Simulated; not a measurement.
# Sn2Zr2F12, PBE: a self-consistent calculation at fixed positions

Program: an electronic-structure code (development build), plane waves with its own PAW datasets. The cell is a slab in vacuum. It was generated, and needn't be a real material.

## Input

Lengths are in Å, energies in eV and positions fractional. Keys for the starting density, mixing and convergence are left out.

```yaml
crystal:
  lattice:
    - [7.118394, 0.0, 0.0]
    - [2.74495, -6.182753, 0.0]
    - [0.0, 0.0, 12.761232]
  atoms:
    - { symbol: Sn, position: [0.243747, 0.252313, 0.268822] }
    - { symbol: Sn, position: [0.742448, 0.747745, 0.23814] }
    - { symbol: Zr, position: [0.767582, 0.230765, 0.033722] }
    - { symbol: Zr, position: [0.214318, 0.763502, 0.051536] }
    - { symbol: F, position: [0.906133, 0.330662, 0.339501] }
    - { symbol: F, position: [0.571607, 0.167957, 0.333009] }
    - { symbol: F, position: [0.082079, 0.675708, 0.168116] }
    - { symbol: F, position: [0.419883, 0.807871, 0.163592] }
    - { symbol: F, position: [0.026465, 0.091943, 0.121067] }
    - { symbol: F, position: [0.478039, 0.397781, 0.11774] }
    - { symbol: F, position: [0.947524, 0.926857, 0.384184] }
    - { symbol: F, position: [0.52188, 0.573389, 0.382918] }
    - { symbol: F, position: [0.809643, 0.471638, 0.126093] }
    - { symbol: F, position: [0.702463, 0.994365, 0.121115] }
    - { symbol: F, position: [0.176934, 0.487178, 0.389847] }
    - { symbol: F, position: [0.28854, 0.996796, 0.38896] }
kpoints:
  mp_grid: { grid: [3, 3, 1], shift: [0.0, 0.0, 0.0] }
magnetization:
  spin_polarized: false
scf:
  occupations: { method: fermi_dirac }
  lower_state_search: "off"
hamiltonian:
  pseudopotentials: { kind: paw }
  xc: pbe
basis:
  ecutwfc: 420
```

## Result

- Free energy: -30108.8162 eV per cell, -1881.8010 eV per atom (its zero depends on the PAW datasets)
- Energy extrapolated to zero smearing: -30108.4613 eV per cell
- Valence electrons: 136
- k-points at the start of the run: 5
- Spin: not polarised

Electrons near each atom are the smooth valence density's integral over a sphere (radii in Å: Sn 1.40, Zr 1.40, F 0.96). The spheres may overlap, only waves up to 11 Å⁻¹ are summed, and the values aren't ionic charges.

| Atom | Electrons |
|---|---|
| Sn 1 | 11.93 |
| Sn 2 | 11.87 |
| Zr 3 | 9.90 |
| Zr 4 | 9.88 |
| F 5 | 6.49 |
| F 6 | 6.52 |
| F 7 | 6.69 |
| F 8 | 6.66 |
| F 9 | 6.70 |
| F 10 | 6.64 |
| F 11 | 6.39 |
| F 12 | 6.38 |
| F 13 | 6.69 |
| F 14 | 6.70 |
| F 15 | 6.55 |
| F 16 | 6.51 |

Long-wave Fourier components of the smooth valence density, as its integral over the cell times exp(-iG·r), in electrons:

| h k l | d, Å | Re | Im |
|---|---|---|---|
| 0 0 1 | 12.761 | 19.2 | -93.9 |
| 1 0 0 | 6.506 | 4.18 | 1.49 |
| 0 0 2 | 6.381 | -14.4 | -8.91 |
| 0 1 0 | 6.183 | 1.53 | -2.54 |
| 1 1 0 | 5.811 | 8.49 | 0.61 |
| 1 0 1 | 5.796 | 2.74 | 9.44 |
| 1 0 -1 | 5.796 | 1.48 | 12.0 |
| 0 1 1 | 5.564 | 1.35 | 3.97 |
| 0 1 -1 | 5.564 | 2.79 | 3.58 |
| 1 1 1 | 5.289 | 18.4 | 9.89 |
| 1 1 -1 | 5.289 | 19.2 | -7.19 |
| 1 0 2 | 4.556 | 13.1 | -1.22 |
| 1 0 -2 | 4.556 | -7.54 | -0.03 |
| 0 1 2 | 4.440 | 14.1 | -2.06 |

This state isn't known to be the ground state.
